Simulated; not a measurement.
# Se4Na4K4, r2SCAN: a self-consistent calculation at fixed positions

Program: an electronic-structure code (development build), plane waves with its own PAW datasets. The cell is strained, with displaced atoms. It was generated, and needn't be a real material.

## Input

Lengths are in Å, energies in eV and positions fractional. Keys for the starting density, mixing and convergence are left out.

```yaml
crystal:
  lattice:
    - [7.855105, -0.266573, -0.183759]
    - [-0.159256, 4.950549, 0.129472]
    - [-0.19716, 0.232523, 8.688614]
  atoms:
    - { symbol: Se, position: [0.241041, 0.223427, 0.39995] }
    - { symbol: Se, position: [0.288914, 0.7351, 0.873474] }
    - { symbol: Se, position: [0.717321, 0.26216, 0.102809] }
    - { symbol: Se, position: [0.780258, 0.744643, 0.624631] }
    - { symbol: Na, position: [0.333369, 0.235359, 0.055923] }
    - { symbol: Na, position: [0.144966, 0.738144, 0.560635] }
    - { symbol: Na, position: [0.876981, 0.237402, 0.431196] }
    - { symbol: Na, position: [0.618741, 0.75749, 0.942754] }
    - { symbol: K, position: [0.488651, 0.241956, 0.696453] }
    - { symbol: K, position: [0.036972, 0.8004, 0.228167] }
    - { symbol: K, position: [0.995907, 0.210936, 0.82319] }
    - { symbol: K, position: [0.474483, 0.727965, 0.313825] }
kpoints:
  mp_grid: { grid: [3, 4, 2], shift: [0.0, 0.5, 0.5] }
magnetization:
  spin_polarized: false
scf:
  occupations: { method: gaussian, width: 0.0104 }
  lower_state_search: "off"
hamiltonian:
  pseudopotentials: { kind: paw }
  xc: r2scan
basis:
  ecutwfc: 500
```

## Result

- Free energy: -34051.4832 eV per cell, -2837.6236 eV per atom (its zero depends on the PAW datasets)
- Energy extrapolated to zero smearing: -34051.4832 eV per cell
- Valence electrons: 136
- k-points at the start of the run: 12
- Spin: not polarised

Electrons near each atom are the smooth valence density's integral over a sphere (radii in Å: Se 1.40, Na 1.40, K 1.40). The spheres may overlap, only waves up to 11 Å⁻¹ are summed, and the values aren't ionic charges.

| Atom | Electrons |
|---|---|
| Se 1 | 15.12 |
| Se 2 | 15.08 |
| Se 3 | 15.01 |
| Se 4 | 15.01 |
| Na 5 | 8.27 |
| Na 6 | 8.31 |
| Na 7 | 8.26 |
| Na 8 | 8.35 |
| K 9 | 7.86 |
| K 10 | 7.86 |
| K 11 | 7.83 |
| K 12 | 7.85 |

Long-wave Fourier components of the smooth valence density, as the integral over the cell of the density times exp(-iG·r), in electrons:

| h k l | d, Å | Re | Im |
|---|---|---|---|
| 0 0 1 | 8.673 | -1.08 | 2.68 |
| 1 0 0 | 7.837 | -2.41 | -5.79 |
| 1 0 -1 | 5.945 | -15.1 | 4.23 |
| 1 0 1 | 5.693 | -18.9 | 1.72 |
| 0 1 0 | 4.938 | 3.80 | -0.01 |
| 0 1 1 | 4.387 | -23.2 | -4.52 |
| 0 0 2 | 4.337 | 9.46 | 4.57 |
| 1 -1 0 | 4.304 | 2.70 | -0.83 |
| 0 1 -1 | 4.200 | 20.9 | -0.63 |
| 1 1 0 | 4.061 | 5.31 | -3.59 |
| 1 -1 -1 | 3.964 | -13.6 | 4.39 |
| 2 0 0 | 3.918 | -28.7 | 3.86 |
| 1 0 -2 | 3.866 | -34.8 | 0.01 |
| 1 -1 1 | 3.755 | -19.8 | 4.87 |

This state isn't known to be the ground state.
